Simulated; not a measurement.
# NdB6, r2SCAN: a self-consistent calculation at fixed positions

Program: an electronic-structure code (development build), plane waves with its own PAW datasets. The cell matches entry 2311004 of the Crystallography Open Database, at 0.997 times its volume per atom.

## Input

Lengths are in Å, energies in eV and positions fractional. Keys for the starting density, mixing and convergence are left out.

```yaml
crystal:
  lattice:
    - [4.12458545, 0.0, 0.0]
    - [0.0, 4.12458545, 0.0]
    - [0.0, 0.0, 4.12458545]
  atoms:
    - { symbol: Nd, position: [0.0, 0.0, 0.0] }
    - { symbol: B, position: [0.207, 0.5, 0.5] }
    - { symbol: B, position: [0.5, 0.207, 0.5] }
    - { symbol: B, position: [0.793, 0.5, 0.5] }
    - { symbol: B, position: [0.5, 0.793, 0.5] }
    - { symbol: B, position: [0.5, 0.5, 0.207] }
    - { symbol: B, position: [0.5, 0.5, 0.793] }
  symmetry: { detect: false, time_reversal: true }
kpoints:
  mp_grid: { grid: [5, 5, 5], shift: [0.0, 0.0, 0.0] }
magnetization:
  spin_polarized: true
scf:
  occupations: { method: fermi_dirac }
  lower_state_search: "off"
hamiltonian:
  pseudopotentials: { kind: paw }
  xc: r2scan
basis:
  ecutwfc: 500
```

## Result

- Free energy: -8288.7186 eV per cell, -1184.1027 eV per atom (its zero depends on the PAW datasets)
- Energy extrapolated to zero smearing: -8288.6824 eV per cell
- Valence electrons: 32
- k-points at the start of the run: 63
- Spin: collinear
- Total spin moment of the cell: about 3.5 μB

Electrons near each atom are the smooth valence density's integral over a sphere (radii in Å: Nd 1.40, B 1.15). The spheres may overlap, only waves up to 11 Å⁻¹ are summed, and the values aren't ionic charges. The spin moments are the program's own, from other spheres that don't overlap.

| Atom | Electrons | Spin moment, μB |
|---|---|---|
| Nd 1 | 11.52 | 3.38 |
| B 2 | 3.72 | 0.00 |
| B 3 | 3.72 | 0.00 |
| B 4 | 3.72 | 0.00 |
| B 5 | 3.72 | 0.00 |
| B 6 | 3.72 | 0.00 |
| B 7 | 3.72 | 0.00 |

Long-wave Fourier components of the smooth valence density, as its integral over the cell times exp(-iG·r), in electrons:

| h k l | d, Å | Re | Im |
|---|---|---|---|
| 0 0 1 | 4.125 | 1.92 | 0.00 |
| 0 1 0 | 4.125 | 1.92 | 0.00 |
| 1 0 0 | 4.125 | 1.92 | 0.00 |
| 0 1 1 | 2.917 | 7.64 | 0.00 |
| 0 1 -1 | 2.917 | 7.64 | 0.00 |
| 1 0 1 | 2.917 | 7.64 | 0.00 |
| 1 0 -1 | 2.917 | 7.64 | 0.00 |
| 1 1 0 | 2.917 | 7.64 | 0.00 |
| 1 -1 0 | 2.917 | 7.64 | 0.00 |
| 1 1 1 | 2.381 | 6.26 | 0.00 |
| 1 1 -1 | 2.381 | 6.27 | 0.00 |
| 1 -1 1 | 2.381 | 6.27 | 0.00 |
| 1 -1 -1 | 2.381 | 6.27 | 0.00 |
| 0 0 2 | 2.062 | 4.88 | 0.00 |

This state isn't known to be the ground state. An open f shell has many self-consistent states, and a run often ends in a higher one.
